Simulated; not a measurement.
# AgLa2Sb4, a composed functional: a self-consistent calculation at fixed positions

Program: an electronic-structure code (development build), plane waves with its own PAW datasets. The cell is a crystal's, with a point defect. It was generated, and needn't be a real material.

## Input

Lengths are in Å, energies in eV and positions fractional. Keys for the starting density, mixing and convergence are left out.

```yaml
crystal:
  lattice:
    - [4.385884, -0.112972, -0.069089]
    - [-0.112972, 4.287646, 0.243318]
    - [-0.170971, 0.602127, 11.28886]
  atoms:
    - { symbol: Ag, position: [0.741437, 0.248834, 0.999362] }
    - { symbol: La, position: [0.247304, 0.249373, 0.769745] }
    - { symbol: La, position: [0.747235, 0.760859, 0.23899] }
    - { symbol: Sb, position: [0.247416, 0.251791, 0.324976] }
    - { symbol: Sb, position: [0.74978, 0.751057, 0.675095] }
    - { symbol: Sb, position: [0.752682, 0.260283, 0.502184] }
    - { symbol: Sb, position: [0.251712, 0.759078, 0.497745] }
kpoints:
  mp_grid: { grid: [4, 4, 2], shift: [0.5, 0.0, 0.0] }
magnetization:
  spin_polarized: false
scf:
  occupations: { method: fermi_dirac, width: 0.0102 }
  lower_state_search: "off"
hamiltonian:
  pseudopotentials: { kind: paw }
  xc: { exchange: { b88: 0.69, rpbe: 0.31 }, correlation: pbe }
basis:
  ecutwfc: 420
```

## Result

- Free energy: -46150.4240 eV per cell, -6592.9177 eV per atom (its zero depends on the PAW datasets)
- Energy extrapolated to zero smearing: -46150.4229 eV per cell
- Valence electrons: 101
- k-points at the start of the run: 16
- Spin: not polarised

Electrons near each atom are the smooth valence density's integral over a sphere (radii in Å: Ag 1.40, La 1.40, Sb 1.40). The spheres may overlap, only waves up to 11 Å⁻¹ are summed, and the values aren't ionic charges.

| Atom | Electrons |
|---|---|
| Ag 1 | 17.95 |
| La 2 | 8.21 |
| La 3 | 8.23 |
| Sb 4 | 13.37 |
| Sb 5 | 13.34 |
| Sb 6 | 13.23 |
| Sb 7 | 13.25 |

Long-wave Fourier components of the smooth valence density, as its integral over the cell times exp(-iG·r), in electrons:

| h k l | d, Å | Re | Im |
|---|---|---|---|
| 0 0 1 | 11.233 | -21.3 | 0.02 |
| 0 0 2 | 5.617 | 11.5 | 1.00 |
| 1 0 0 | 4.380 | -0.59 | 15.6 |
| 0 1 0 | 4.265 | 0.38 | -15.4 |
| 0 1 1 | 4.139 | -7.05 | -15.8 |
| 1 0 -1 | 4.118 | 7.07 | 14.8 |
| 1 0 1 | 4.045 | -9.01 | 14.8 |
| 0 1 -1 | 3.851 | 7.78 | -14.9 |
| 0 0 3 | 3.744 | 11.5 | 0.38 |
| 0 1 2 | 3.590 | 17.5 | -14.4 |
| 1 0 -2 | 3.499 | -19.1 | 13.7 |
| 1 0 2 | 3.410 | 17.2 | 13.8 |
| 0 1 -2 | 3.232 | -16.6 | -13.2 |
| 1 -1 0 | 3.134 | -4.38 | -0.70 |

This state isn't known to be the ground state.
